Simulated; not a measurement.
# Si4Hf4, PBE: a self-consistent calculation at fixed positions

Program: an electronic-structure code (development build), plane waves with its own PAW datasets. The cell is strained, with displaced atoms. It was generated, and needn't be a real material.

## Input

Lengths are in Å, energies in eV and positions fractional. Keys for the starting density, mixing and convergence are left out.

```yaml
crystal:
  lattice:
    - [6.667681, 0.215694, 0.010271]
    - [0.118101, 3.850864, 0.083053]
    - [0.007787, 0.115002, 5.621823]
  atoms:
    - { symbol: Si, position: [0.056132, 0.247211, 0.635864] }
    - { symbol: Si, position: [0.48043, 0.752517, 0.12154] }
    - { symbol: Si, position: [0.559884, 0.252372, 0.867582] }
    - { symbol: Si, position: [0.970027, 0.764975, 0.375985] }
    - { symbol: Hf, position: [0.184644, 0.253077, 0.099714] }
    - { symbol: Hf, position: [0.338228, 0.789472, 0.627984] }
    - { symbol: Hf, position: [0.681814, 0.237858, 0.406418] }
    - { symbol: Hf, position: [0.805166, 0.770627, 0.873025] }
kpoints:
  mp_grid: { grid: [3, 5, 3], shift: [0.0, 0.0, 0.5] }
magnetization:
  spin_polarized: false
scf:
  occupations: { method: methfessel_paxton, width: 0.038 }
  lower_state_search: "off"
hamiltonian:
  pseudopotentials: { kind: paw }
  xc: pbe
basis:
  ecutwfc: 420
```

## Result

- Free energy: -65433.2561 eV per cell, -8179.1570 eV per atom (its zero depends on the PAW datasets)
- Energy extrapolated to zero smearing: -65433.2562 eV per cell
- Valence electrons: 120
- k-points at the start of the run: 23
- Spin: not polarised

Electrons near each atom are the smooth valence density's integral over a sphere (radii in Å: Si 1.40, Hf 1.40). The spheres may overlap, only waves up to 11 Å⁻¹ are summed, and the values aren't ionic charges.

| Atom | Electrons |
|---|---|
| Si 1 | 3.69 |
| Si 2 | 3.73 |
| Si 3 | 3.91 |
| Si 4 | 3.61 |
| Hf 5 | 23.95 |
| Hf 6 | 24.06 |
| Hf 7 | 24.04 |
| Hf 8 | 24.18 |

Long-wave Fourier components of the smooth valence density, as its integral over the cell times exp(-iG·r), in electrons:

| h k l | d, Å | Re | Im |
|---|---|---|---|
| 1 0 0 | 6.658 | -4.83 | 2.26 |
| 0 0 1 | 5.618 | -0.31 | 7.06 |
| 1 0 1 | 4.296 | 19.0 | -7.64 |
| 1 0 -1 | 4.292 | 22.8 | -1.83 |
| 0 1 0 | 3.842 | 8.92 | -0.72 |
| 1 1 0 | 3.422 | -4.49 | -3.01 |
| 2 0 0 | 3.329 | -42.5 | -0.17 |
| 1 -1 0 | 3.241 | 0.10 | 2.93 |
| 0 1 1 | 3.235 | -45.6 | 5.05 |
| 0 1 -1 | 3.111 | 38.9 | -3.43 |
| 1 1 1 | 2.973 | -39.8 | 0.26 |
| 1 1 -1 | 2.875 | -46.9 | 2.95 |
| 2 0 1 | 2.865 | -35.2 | -4.56 |
| 2 0 -1 | 2.863 | 27.3 | -0.39 |

This state isn't known to be the ground state.
